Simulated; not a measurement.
# Ga2P4, PBE: a self-consistent calculation at fixed positions

Program: an electronic-structure code (development build), plane waves with its own PAW datasets. The cell is a known structure type with other elements put in, then strained and with its atoms displaced. It was generated, and needn't be a real material.

## Input

Lengths are in Å, energies in eV and positions fractional. Keys for the starting density, mixing and convergence are left out.

```yaml
crystal:
  lattice:
    - [5.073946, 0.098809, 0.142552]
    - [0.114324, 6.071611, 0.002231]
    - [0.081551, 0.001103, 2.921269]
  atoms:
    - { symbol: Ga, position: [0.013537, 0.991249, 0.993873] }
    - { symbol: Ga, position: [0.491457, 0.510284, 0.497003] }
    - { symbol: P, position: [0.17085, 0.378508, 0.014363] }
    - { symbol: P, position: [0.847558, 0.632276, 0.011476] }
    - { symbol: P, position: [0.66387, 0.12301, 0.521371] }
    - { symbol: P, position: [0.337023, 0.858799, 0.490285] }
kpoints:
  mp_grid: { grid: [4, 3, 6], shift: [0.0, 0.0, 0.0] }
magnetization:
  spin_polarized: false
scf:
  occupations: { method: gaussian, width: 0.1258 }
  lower_state_search: "off"
hamiltonian:
  pseudopotentials: { kind: paw }
  xc: pbe
basis:
  ecutwfc: 420
```

## Result

- Free energy: -10586.7872 eV per cell, -1764.4645 eV per atom (its zero depends on the PAW datasets)
- Energy extrapolated to zero smearing: -10586.7808 eV per cell
- Valence electrons: 46
- k-points at the start of the run: 38
- Spin: not polarised

Electrons near each atom are the smooth valence density's integral over a sphere (radii in Å: Ga 1.40, P 1.39). The spheres may overlap, only waves up to 11 Å⁻¹ are summed, and the values aren't ionic charges.

| Atom | Electrons |
|---|---|
| Ga 1 | 12.64 |
| Ga 2 | 12.67 |
| P 3 | 4.77 |
| P 4 | 4.74 |
| P 5 | 4.61 |
| P 6 | 4.83 |

Long-wave Fourier components of the smooth valence density, as its integral over the cell times exp(-iG·r), in electrons:

| h k l | d, Å | Re | Im |
|---|---|---|---|
| 0 1 0 | 6.068 | -0.18 | 1.88 |
| 1 0 0 | 5.065 | 0.04 | -1.76 |
| 1 1 0 | 3.964 | 16.8 | 0.17 |
| 1 -1 0 | 3.817 | 16.3 | 0.06 |
| 0 2 0 | 3.034 | 17.7 | -0.17 |
| 0 0 1 | 2.918 | 0.01 | 0.03 |
| 1 2 0 | 2.648 | 4.56 | 0.84 |
| 0 1 -1 | 2.631 | 13.2 | -0.84 |
| 0 1 1 | 2.629 | 13.5 | 0.57 |
| 1 0 1 | 2.592 | 18.9 | 0.02 |
| 1 -2 0 | 2.560 | -3.92 | -2.93 |
| 2 0 0 | 2.533 | 14.1 | -0.35 |
| 1 0 -1 | 2.469 | 18.3 | -0.64 |
| 1 1 1 | 2.400 | -2.47 | 0.32 |

This state isn't known to be the ground state.
